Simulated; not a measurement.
# Cr4N8Cd2, a composed functional: a self-consistent calculation at fixed positions

Program: an electronic-structure code (development build), plane waves with its own PAW datasets. The cell is a known structure type with other elements put in, then strained and with its atoms displaced. It was generated, and needn't be a real material.

## Input

Lengths are in Å, energies in eV and positions fractional. Keys for the starting density, mixing and convergence are left out.

```yaml
crystal:
  lattice:
    - [0.047181, 4.397366, 4.417416]
    - [4.395604, 0.043657, 4.420941]
    - [4.380153, 4.385439, 0.059108]
  atoms:
    - { symbol: Cr, position: [0.571632, 0.650532, 0.637007] }
    - { symbol: Cr, position: [0.128927, 0.625971, 0.625745] }
    - { symbol: Cr, position: [0.663977, 0.63874, 0.078525] }
    - { symbol: Cr, position: [0.613077, 0.156309, 0.614399] }
    - { symbol: "N", position: [0.424977, 0.397304, 0.346147] }
    - { symbol: "N", position: [0.421868, 0.855773, 0.865946] }
    - { symbol: "N", position: [0.365126, 0.402926, 0.818083] }
    - { symbol: "N", position: [0.863035, 0.415421, 0.825975] }
    - { symbol: "N", position: [0.835902, 0.349836, 0.414352] }
    - { symbol: "N", position: [0.854835, 0.852775, 0.836572] }
    - { symbol: "N", position: [0.384682, 0.868664, 0.371412] }
    - { symbol: "N", position: [0.839743, 0.876642, 0.41753] }
    - { symbol: Cd, position: [0.973321, 0.993816, 0.00209] }
    - { symbol: Cd, position: [0.274819, 0.248082, 0.240985] }
kpoints:
  mp_grid: { grid: [4, 4, 4], shift: [0.5, 0.5, 0.5] }
magnetization:
  spin_polarized: false
scf:
  occupations: { method: fermi_dirac, width: 0.026 }
  lower_state_search: "off"
hamiltonian:
  pseudopotentials: { kind: paw }
  xc: { exchange: r2scan, correlation: pbe }
basis:
  ecutwfc: 500
```

## Result

- Free energy: -33138.2831 eV per cell, -2367.0202 eV per atom (its zero depends on the PAW datasets)
- Energy extrapolated to zero smearing: -33138.2673 eV per cell
- Valence electrons: 136
- k-points at the start of the run: 32
- Spin: not polarised

Electrons near each atom are the smooth valence density's integral over a sphere (radii in Å: Cr 1.40, N 1.02, Cd 1.40). The spheres may overlap, only waves up to 11 Å⁻¹ are summed, and the values aren't ionic charges.

| Atom | Electrons |
|---|---|
| Cr 1 | 13.77 |
| Cr 2 | 13.86 |
| Cr 3 | 13.95 |
| Cr 4 | 14.14 |
| N 5 | 4.79 |
| N 6 | 4.81 |
| N 7 | 4.95 |
| N 8 | 4.75 |
| N 9 | 4.77 |
| N 10 | 5.01 |
| N 11 | 4.86 |
| N 12 | 4.74 |
| Cd 13 | 18.93 |
| Cd 14 | 19.21 |

Long-wave Fourier components of the smooth valence density, as its integral over the cell times exp(-iG·r), in electrons:

| h k l | d, Å | Re | Im |
|---|---|---|---|
| 1 1 1 | 5.109 | -3.69 | 1.31 |
| 0 1 0 | 5.041 | -0.96 | 3.11 |
| 1 0 0 | 5.036 | -7.11 | 4.38 |
| 0 0 1 | 5.018 | -0.62 | 5.88 |
| 1 1 0 | 4.389 | 0.28 | 6.12 |
| 1 0 1 | 4.369 | 2.28 | 4.47 |
| 0 1 1 | 4.364 | -5.56 | -0.98 |
| 1 2 1 | 3.117 | 28.1 | 4.20 |
| 2 1 1 | 3.116 | 28.3 | -2.28 |
| 1 1 2 | 3.099 | 28.8 | -2.83 |
| 0 1 -1 | 3.077 | 28.9 | 8.15 |
| 1 -1 0 | 3.077 | 26.3 | 1.45 |
| 1 0 -1 | 3.073 | 27.9 | 4.11 |
| 2 2 1 | 2.666 | 23.8 | -18.2 |

This state isn't known to be the ground state.
